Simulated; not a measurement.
# Ca3CSi, r2SCAN: a self-consistent calculation at fixed positions

Program: an electronic-structure code (development build), plane waves with its own PAW datasets. The cell is a known structure type with other elements put in, at an estimated volume. It was generated, and needn't be a real material.

## Input

Lengths are in Å, energies in eV and positions fractional. Keys for the starting density, mixing and convergence are left out.

```yaml
crystal:
  lattice:
    - [4.686683, 0.0, 0.0]
    - [0.0, 4.686683, 0.0]
    - [0.0, 0.0, 4.686683]
  atoms:
    - { symbol: Ca, position: [0.0, 0.5, 0.5] }
    - { symbol: Ca, position: [0.5, 0.0, 0.5] }
    - { symbol: Ca, position: [0.5, 0.5, 0.0] }
    - { symbol: C, position: [0.5, 0.5, 0.5] }
    - { symbol: Si, position: [0.0, 0.0, 0.0] }
kpoints:
  mp_grid: { grid: [4, 4, 4], shift: [0.0, 0.0, 0.0] }
magnetization:
  spin_polarized: false
scf:
  occupations: { method: fermi_dirac, width: 0.0129 }
  lower_state_search: "off"
hamiltonian:
  pseudopotentials: { kind: paw }
  xc: r2scan
basis:
  ecutwfc: 500
```

## Result

- Free energy: -6355.0603 eV per cell, -1271.0121 eV per atom (its zero depends on the PAW datasets)
- Energy extrapolated to zero smearing: -6355.0566 eV per cell
- Valence electrons: 38
- k-points at the start of the run: 10
- Spin: not polarised

Electrons near each atom are the smooth valence density's integral over a sphere (radii in Å: Ca 1.40, C 1.06, Si 1.40). The spheres may overlap, only waves up to 11 Å⁻¹ are summed, and the values aren't ionic charges.

| Atom | Electrons |
|---|---|
| Ca 1 | 8.67 |
| Ca 2 | 8.67 |
| Ca 3 | 8.67 |
| C 4 | 3.74 |
| Si 5 | 3.06 |

Long-wave Fourier components of the smooth valence density, as its integral over the cell times exp(-iG·r), in electrons:

| h k l | d, Å | Re | Im |
|---|---|---|---|
| 0 0 1 | 4.687 | -8.51 | 0.00 |
| 0 1 0 | 4.687 | -8.51 | 0.00 |
| 1 0 0 | 4.687 | -8.51 | 0.00 |
| 0 1 1 | 3.314 | -1.84 | 0.00 |
| 0 1 -1 | 3.314 | -1.84 | 0.00 |
| 1 0 1 | 3.314 | -1.84 | 0.00 |
| 1 0 -1 | 3.314 | -1.84 | 0.00 |
| 1 1 0 | 3.314 | -1.84 | 0.00 |
| 1 -1 0 | 3.314 | -1.84 | 0.00 |
| 1 1 1 | 2.706 | 13.9 | 0.00 |
| 1 1 -1 | 2.706 | 13.9 | 0.00 |
| 1 -1 1 | 2.706 | 13.9 | 0.00 |
| 1 -1 -1 | 2.706 | 13.9 | 0.00 |
| 0 0 2 | 2.343 | 15.3 | 0.00 |

This state isn't known to be the ground state.
